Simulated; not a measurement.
# ZnI2, HSE06: a self-consistent calculation at fixed positions

Program: an electronic-structure code (development build), plane waves with its own PAW datasets. The cell is strained, with displaced atoms. It was generated, and needn't be a real material.

## Input

Lengths are in Å, energies in eV and positions fractional. Keys for the starting density, mixing and convergence are left out.

```yaml
crystal:
  lattice:
    - [4.207202, -0.009652, -0.051653]
    - [-2.11196, 3.632773, -0.046471]
    - [-2.193488, 1.073369, 7.227232]
  atoms:
    - { symbol: Zn, position: [0.975886, 0.05518, 0.017079] }
    - { symbol: I, position: [0.198311, 0.633, 0.815302] }
    - { symbol: I, position: [0.685977, 0.24391, 0.244584] }
kpoints:
  mp_grid: { grid: [3, 3, 2], shift: [0, 0, 0] }
magnetization:
  spin_polarized: false
scf:
  occupations: { method: fermi_dirac }
hamiltonian:
  pseudopotentials: { kind: paw }
  xc: hse06
basis:
  ecutwfc: 420
```

## Result

The hybrid ran on the mesh above. Its free energy and density were then corrected to a 5×5×3 mesh, by adding the change that a PBE run showed between the two meshes.

- Free energy: -18355.5342 eV per cell, -6118.5114 eV per atom (its zero depends on the PAW datasets)
- Valence electrons: 46
- k-points at the start of the run: 10
- Spin: not polarised

Electrons near each atom are the smooth valence density's integral over a sphere (radii in Å: Zn 1.40, I 1.40). The spheres may overlap, only waves up to 11 Å⁻¹ are summed, and the values aren't ionic charges.

| Atom | Electrons |
|---|---|
| Zn 1 | 11.08 |
| I 2 | 15.17 |
| I 3 | 15.10 |

Long-wave Fourier components of the smooth valence density, as the integral over the cell of the density times exp(-iG·r), in electrons:

| h k l | d, Å | Re | Im |
|---|---|---|---|
| 0 0 1 | 7.220 | 17.6 | -2.48 |
| 0 0 2 | 3.610 | -10.6 | 5.77 |
| 0 1 0 | 3.599 | 1.17 | -6.11 |
| 1 -1 -1 | 3.597 | 11.3 | 5.80 |
| 1 0 0 | 3.557 | 8.12 | 1.05 |
| 1 0 -1 | 3.485 | -10.4 | -9.47 |
| 1 -1 0 | 3.455 | -13.1 | 4.81 |
| 0 1 1 | 3.398 | -13.8 | -8.37 |
| 0 1 -1 | 3.069 | 22.8 | 7.39 |
| 1 -1 -2 | 3.027 | 25.4 | 12.5 |
| 1 0 1 | 2.960 | 27.3 | 3.73 |
| 1 0 -2 | 2.840 | 1.93 | -2.28 |
| 1 -1 1 | 2.788 | -3.25 | 5.40 |
| 0 1 2 | 2.728 | 4.88 | -4.30 |

This state isn't known to be the ground state.
